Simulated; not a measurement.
# PbCs2Cl6, PBE: a self-consistent calculation at fixed positions

Program: an electronic-structure code (development build), plane waves with its own PAW datasets. The cell is disordered. It was generated, and needn't be a real material.

## Input

Lengths are in Å, energies in eV and positions fractional. Keys for the starting density, mixing and convergence are left out.

```yaml
crystal:
  lattice:
    - [6.332877, -0.014867, 0.333387]
    - [0.320534, 6.848515, 0.696087]
    - [-0.062889, -0.737478, 7.227781]
  atoms:
    - { symbol: Pb, position: [0.494554, 0.199111, 0.313336] }
    - { symbol: Cs, position: [0.008303, 0.88846, 0.398812] }
    - { symbol: Cs, position: [0.707653, 0.547685, 0.885341] }
    - { symbol: Cl, position: [0.489202, 0.992557, 0.69862] }
    - { symbol: Cl, position: [0.880416, 0.042804, 0.864541] }
    - { symbol: Cl, position: [0.190694, 0.307321, 0.627652] }
    - { symbol: Cl, position: [0.254246, 0.110109, 0.990339] }
    - { symbol: Cl, position: [0.865051, 0.395936, 0.424519] }
    - { symbol: Cl, position: [0.158078, 0.444962, 0.157768] }
kpoints:
  mp_grid: { grid: [3, 3, 3], shift: [0.0, 0.5, 0.0] }
magnetization:
  spin_polarized: false
scf:
  occupations: { method: fermi_dirac }
  lower_state_search: "off"
hamiltonian:
  pseudopotentials: { kind: paw }
  xc: pbe
basis:
  ecutwfc: 420
```

## Result

- Free energy: -29731.6566 eV per cell, -3303.5174 eV per atom (its zero depends on the PAW datasets)
- Energy extrapolated to zero smearing: -29731.5332 eV per cell
- Valence electrons: 74
- k-points at the start of the run: 14
- Spin: not polarised

Electrons near each atom are the smooth valence density's integral over a sphere (radii in Å: Pb 1.40, Cs 1.40, Cl 1.28). The spheres may overlap, only waves up to 11 Å⁻¹ are summed, and the values aren't ionic charges.

| Atom | Electrons |
|---|---|
| Pb 1 | 11.76 |
| Cs 2 | 6.68 |
| Cs 3 | 6.67 |
| Cl 4 | 6.09 |
| Cl 5 | 6.08 |
| Cl 6 | 6.12 |
| Cl 7 | 6.09 |
| Cl 8 | 6.16 |
| Cl 9 | 6.16 |

Long-wave Fourier components of the smooth valence density, as the integral over the cell of the density times exp(-iG·r), in electrons:

| h k l | d, Å | Re | Im |
|---|---|---|---|
| 0 0 1 | 7.258 | -3.20 | -3.14 |
| 0 1 0 | 6.883 | 6.36 | -21.9 |
| 1 0 0 | 6.328 | 1.09 | -2.80 |
| 0 1 -1 | 5.002 | 6.01 | -1.87 |
| 0 1 1 | 4.987 | -7.13 | 8.46 |
| 1 0 1 | 4.877 | -4.90 | -0.66 |
| 1 1 0 | 4.778 | -13.4 | 3.28 |
| 1 0 -1 | 4.669 | 4.26 | -1.51 |
| 1 -1 0 | 4.548 | 2.07 | -9.93 |
| 1 1 1 | 4.049 | 13.1 | -6.10 |
| 1 1 -1 | 3.935 | -11.1 | -4.18 |
| 1 -1 1 | 3.913 | -1.94 | 8.39 |
| 1 -1 -1 | 3.797 | 16.0 | -1.90 |
| 0 0 2 | 3.629 | -3.34 | 11.5 |

This state isn't known to be the ground state.
